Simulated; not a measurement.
# Bi2NiTe4, PBE: a self-consistent calculation at fixed positions

Program: an electronic-structure code (development build), plane waves with its own PAW datasets. The cell is a known structure type with other elements put in, then strained and with its atoms displaced. It was generated, and needn't be a real material.

## Input

Lengths are in Å, energies in eV and positions fractional. Keys for the starting density, mixing and convergence are left out.

```yaml
crystal:
  lattice:
    - [0.002083, 6.026789, -0.00737]
    - [6.023688, 0.002083, -8.6e-05]
    - [3.012971, 3.021803, -6.058196]
  atoms:
    - { symbol: Bi, position: [0.450398, 0.539312, 0.023842] }
    - { symbol: Bi, position: [0.810883, 0.292152, 0.458002] }
    - { symbol: Ni, position: [0.961865, 0.034298, 0.996827] }
    - { symbol: Te, position: [0.364927, 0.339957, 0.753025] }
    - { symbol: Te, position: [0.637061, 0.113016, 0.206751] }
    - { symbol: Te, position: [0.866597, 0.888196, 0.709768] }
    - { symbol: Te, position: [0.107517, 0.649046, 0.183477] }
kpoints:
  mp_grid: { grid: [4, 4, 3], shift: [0.5, 0.5, 0.0] }
magnetization:
  spin_polarized: false
scf:
  occupations: { method: fermi_dirac }
  lower_state_search: "off"
hamiltonian:
  pseudopotentials: { kind: paw }
  xc: pbe
basis:
  ecutwfc: 420
```

## Result

- Free energy: -58542.4268 eV per cell, -8363.2038 eV per atom (its zero depends on the PAW datasets)
- Energy extrapolated to zero smearing: -58542.3535 eV per cell
- Valence electrons: 112
- k-points at the start of the run: 24
- Spin: not polarised

Electrons near each atom are the smooth valence density's integral over a sphere (radii in Å: Bi 1.40, Ni 1.38, Te 1.40). The spheres may overlap, only waves up to 11 Å⁻¹ are summed, and the values aren't ionic charges.

| Atom | Electrons |
|---|---|
| Bi 1 | 13.40 |
| Bi 2 | 13.30 |
| Ni 3 | 17.93 |
| Te 4 | 14.18 |
| Te 5 | 14.34 |
| Te 6 | 14.29 |
| Te 7 | 14.94 |

Long-wave Fourier components of the smooth valence density, as its integral over the cell times exp(-iG·r), in electrons:

| h k l | d, Å | Re | Im |
|---|---|---|---|
| 0 0 1 | 6.054 | 23.0 | -3.42 |
| 1 0 1 | 5.401 | 4.76 | -14.1 |
| 0 1 1 | 5.393 | 6.29 | 13.0 |
| 0 1 0 | 5.393 | 6.66 | -12.7 |
| 1 0 0 | 5.390 | 10.8 | 12.9 |
| 1 1 1 | 4.262 | 15.6 | 5.52 |
| 1 -1 0 | 4.259 | 12.7 | 12.1 |
| 1 1 2 | 3.488 | 52.8 | -38.5 |
| 1 -1 1 | 3.486 | 20.2 | 50.5 |
| 1 1 0 | 3.482 | 28.7 | 37.4 |
| 1 -1 -1 | 3.481 | 19.9 | -32.3 |
| 1 0 2 | 3.357 | 8.03 | 5.03 |
| 0 1 2 | 3.353 | 11.2 | -6.80 |
| 0 1 -1 | 3.353 | 3.82 | 4.51 |

This state isn't known to be the ground state.
